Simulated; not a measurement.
# RbNaO2, PBE: a self-consistent calculation at fixed positions

Program: an electronic-structure code (development build), plane waves with its own PAW datasets. The cell is a known structure type with other elements put in, then strained and with its atoms displaced. It was generated, and needn't be a real material.

## Input

Lengths are in Å, energies in eV and positions fractional. Keys for the starting density, mixing and convergence are left out.

```yaml
crystal:
  lattice:
    - [0.972658, -3.427551, -0.043726]
    - [-0.012736, 1.806162, -2.932618]
    - [5.698224, 3.427645, 0.071379]
  atoms:
    - { symbol: Rb, position: [0.933688, 0.980627, 0.998194] }
    - { symbol: Na, position: [0.520586, 0.587247, 0.469216] }
    - { symbol: O, position: [0.188013, 0.779693, 0.69343] }
    - { symbol: O, position: [0.865666, 0.255517, 0.363367] }
kpoints:
  mp_grid: { grid: [6, 6, 3], shift: [0.0, 0.5, 0.0] }
magnetization:
  spin_polarized: false
scf:
  occupations: { method: fermi_dirac }
  lower_state_search: "off"
hamiltonian:
  pseudopotentials: { kind: paw }
  xc: pbe
basis:
  ecutwfc: 420
```

## Result

- Free energy: -5884.8609 eV per cell, -1471.2152 eV per atom (its zero depends on the PAW datasets)
- Energy extrapolated to zero smearing: -5884.7163 eV per cell
- Valence electrons: 30
- k-points at the start of the run: 54
- Spin: not polarised

Electrons near each atom are the smooth valence density's integral over a sphere (radii in Å: Rb 1.40, Na 1.40, O 0.95). The spheres may overlap, only waves up to 11 Å⁻¹ are summed, and the values aren't ionic charges.

| Atom | Electrons |
|---|---|
| Rb 1 | 7.51 |
| Na 2 | 8.78 |
| O 3 | 5.34 |
| O 4 | 5.41 |

Long-wave Fourier components of the smooth valence density, as its integral over the cell times exp(-iG·r), in electrons:

| h k l | d, Å | Re | Im |
|---|---|---|---|
| 0 0 1 | 6.342 | -6.64 | -0.45 |
| 0 0 2 | 3.171 | 6.54 | 4.29 |
| 1 0 0 | 3.056 | 1.97 | 1.83 |
| 1 -1 -1 | 2.988 | -3.39 | -0.46 |
| 0 1 0 | 2.957 | -0.93 | 3.86 |
| 1 0 -1 | 2.943 | 1.33 | -0.57 |
| 1 -1 0 | 2.887 | 2.80 | 4.25 |
| 0 1 1 | 2.853 | 2.61 | 0.44 |
| 1 0 1 | 2.595 | 12.8 | 0.50 |
| 1 -1 -2 | 2.550 | 16.1 | 3.20 |
| 0 1 -1 | 2.536 | 14.2 | -3.35 |
| 1 0 -2 | 2.401 | 0.88 | 4.74 |
| 1 -1 1 | 2.373 | 4.31 | -4.15 |
| 0 1 2 | 2.349 | 2.22 | -1.34 |

This state isn't known to be the ground state.
